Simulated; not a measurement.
# Ba2Hf3Co2O10, a composed functional: a self-consistent calculation at fixed positions

Program: an electronic-structure code (development build), plane waves with its own PAW datasets. The cell is a crystal's, with a point defect. It was generated, and needn't be a real material.

## Input

Lengths are in Å, energies in eV and positions fractional. Keys for the starting density, mixing and convergence are left out.

```yaml
crystal:
  lattice:
    - [1.774731, 2.799817, 5.506608]
    - [7.168506, -0.039009, -0.003265]
    - [1.779646, 2.76341, -5.489717]
  atoms:
    - { symbol: Ba, position: [0.497206, 0.245819, 0.502274] }
    - { symbol: Ba, position: [0.496779, 0.750758, 0.488521] }
    - { symbol: Hf, position: [0.205564, 0.995529, 0.802506] }
    - { symbol: Hf, position: [0.200557, 0.493566, 0.793414] }
    - { symbol: Hf, position: [0.784856, 0.010067, 0.191811] }
    - { symbol: Co, position: [0.997126, 0.258487, 0.995873] }
    - { symbol: Co, position: [0.002867, 0.745658, 0.009477] }
    - { symbol: O, position: [0.391069, 0.12226, 0.101585] }
    - { symbol: O, position: [0.394088, 0.630025, 0.099109] }
    - { symbol: O, position: [0.902299, 0.378102, 0.604222] }
    - { symbol: O, position: [0.916082, 0.858296, 0.617681] }
    - { symbol: O, position: [0.5967, 0.37555, 0.916545] }
    - { symbol: O, position: [0.608261, 0.879781, 0.895127] }
    - { symbol: O, position: [0.100238, 0.134258, 0.390392] }
    - { symbol: O, position: [0.095248, 0.629565, 0.386903] }
    - { symbol: O, position: [0.994926, 0.990007, 0.996311] }
    - { symbol: O, position: [0.00172, 0.499118, 0.999606] }
kpoints:
  mp_grid: { grid: [4, 3, 4], shift: [0.0, 0.5, 0.0] }
magnetization:
  spin_polarized: false
scf:
  occupations: { method: fermi_dirac }
  lower_state_search: "off"
hamiltonian:
  pseudopotentials: { kind: paw }
  xc:
    exchange: { pbe: { weight: 1.0, kappa: 0.926, mu: 0.1798 } }
    correlation: lda
total_charge: 1
basis:
  ecutwfc: 420
```

## Result

- Free energy: -75241.6424 eV per cell, -4425.9790 eV per atom (its zero depends on the PAW datasets)
- Energy extrapolated to zero smearing: -75241.4771 eV per cell
- Valence electrons: 191
- k-points at the start of the run: 26
- Spin: not polarised

Electrons near each atom are the smooth valence density's integral over a sphere (radii in Å: Ba 1.40, Hf 1.40, Co 1.39, O 0.95). The spheres may overlap, only waves up to 11 Å⁻¹ are summed, and the values aren't ionic charges.

| Atom | Electrons |
|---|---|
| Ba 1 | 7.44 |
| Ba 2 | 7.45 |
| Hf 3 | 23.83 |
| Hf 4 | 23.96 |
| Hf 5 | 23.85 |
| Co 6 | 17.43 |
| Co 7 | 17.84 |
| O 8 | 5.75 |
| O 9 | 5.59 |
| O 10 | 5.60 |
| O 11 | 5.72 |
| O 12 | 5.67 |
| O 13 | 5.66 |
| O 14 | 5.64 |
| O 15 | 5.65 |
| O 16 | 5.91 |
| O 17 | 5.85 |

Long-wave Fourier components of the smooth valence density, as its integral over the cell times exp(-iG·r), in electrons:

| h k l | d, Å | Re | Im |
|---|---|---|---|
| 0 1 0 | 6.062 | 21.2 | -0.94 |
| 1 0 -1 | 5.498 | -13.0 | -12.4 |
| 1 1 0 | 5.275 | 3.69 | 21.5 |
| 0 1 1 | 5.262 | 8.13 | -20.7 |
| 1 0 0 | 4.991 | 46.1 | -21.1 |
| 0 0 1 | 4.964 | 49.7 | 20.0 |
| 1 -1 -1 | 4.081 | -17.3 | 9.39 |
| 1 1 -1 | 4.064 | -15.6 | 13.4 |
| 0 2 1 | 3.409 | -17.4 | 21.0 |
| 1 2 0 | 3.407 | -12.9 | -15.1 |
| 1 1 1 | 3.288 | 18.5 | 0.35 |
| 1 -1 0 | 3.182 | 0.53 | 16.6 |
| 0 1 -1 | 3.171 | 6.70 | 16.1 |
| 2 1 -1 | 3.132 | -16.5 | -11.2 |

This state isn't known to be the ground state.
